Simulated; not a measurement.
# Cs2Cr2Cl6, a composed functional: a self-consistent calculation at fixed positions

Program: an electronic-structure code (development build), plane waves with its own PAW datasets. The cell is strained, with displaced atoms. It was generated, and needn't be a real material.

## Input

Lengths are in Å, energies in eV and positions fractional. Keys for the starting density, mixing and convergence are left out.

```yaml
crystal:
  lattice:
    - [3.544363, 6.213982, -0.015061]
    - [-3.54776, 6.215943, -0.00984]
    - [-0.004478, -0.012332, 6.122209]
  atoms:
    - { symbol: Cs, position: [0.334973, 0.326627, 0.74498] }
    - { symbol: Cs, position: [0.667511, 0.668598, 0.26011] }
    - { symbol: Cr, position: [0.005118, 0.994287, 0.016058] }
    - { symbol: Cr, position: [0.004748, 0.015849, 0.520292] }
    - { symbol: Cl, position: [0.159226, 0.699084, 0.292568] }
    - { symbol: Cl, position: [0.309159, 0.856522, 0.778074] }
    - { symbol: Cl, position: [0.16722, 0.145643, 0.287009] }
    - { symbol: Cl, position: [0.862927, 0.278558, 0.800457] }
    - { symbol: Cl, position: [0.688006, 0.154388, 0.272097] }
    - { symbol: Cl, position: [0.841299, 0.845787, 0.771996] }
kpoints:
  mp_grid: { grid: [3, 3, 3], shift: [0.5, 0.0, 0.5] }
magnetization:
  spin_polarized: false
scf:
  occupations: { method: fermi_dirac }
  lower_state_search: "off"
hamiltonian:
  pseudopotentials: { kind: paw }
  xc: { exchange: pbe, correlation: pbe }
basis:
  ecutwfc: 420
```

## Result

- Free energy: -24585.0785 eV per cell, -2458.5078 eV per atom (its zero depends on the PAW datasets)
- Energy extrapolated to zero smearing: -24584.8434 eV per cell
- Valence electrons: 88
- k-points at the start of the run: 14
- Spin: not polarised

Electrons near each atom are the smooth valence density's integral over a sphere (radii in Å: Cs 1.40, Cr 1.40, Cl 1.28). The spheres may overlap, only waves up to 11 Å⁻¹ are summed, and the values aren't ionic charges.

| Atom | Electrons |
|---|---|
| Cs 1 | 6.69 |
| Cs 2 | 6.69 |
| Cr 3 | 13.40 |
| Cr 4 | 13.34 |
| Cl 5 | 6.26 |
| Cl 6 | 6.27 |
| Cl 7 | 6.27 |
| Cl 8 | 6.35 |
| Cl 9 | 6.24 |
| Cl 10 | 6.23 |

Long-wave Fourier components of the smooth valence density, as its integral over the cell times exp(-iG·r), in electrons:

| h k l | d, Å | Re | Im |
|---|---|---|---|
| 1 1 0 | 6.215 | 27.2 | -1.73 |
| 0 1 0 | 6.161 | 29.7 | -1.13 |
| 1 0 0 | 6.159 | 27.2 | -1.43 |
| 0 0 1 | 6.122 | -0.65 | 0.30 |
| 1 1 -1 | 4.370 | 2.46 | -0.17 |
| 1 1 1 | 4.353 | -0.89 | -0.40 |
| 1 0 -1 | 4.349 | -1.54 | 1.20 |
| 0 1 -1 | 4.344 | -2.10 | 0.12 |
| 0 1 1 | 4.341 | 2.69 | 2.57 |
| 1 0 1 | 4.335 | 2.16 | 3.40 |
| 1 2 0 | 3.578 | 20.7 | -3.10 |
| 2 1 0 | 3.577 | 20.1 | -2.20 |
| 1 -1 0 | 3.546 | 20.8 | 0.15 |
| 2 2 0 | 3.107 | 5.90 | -2.30 |

This state isn't known to be the ground state.
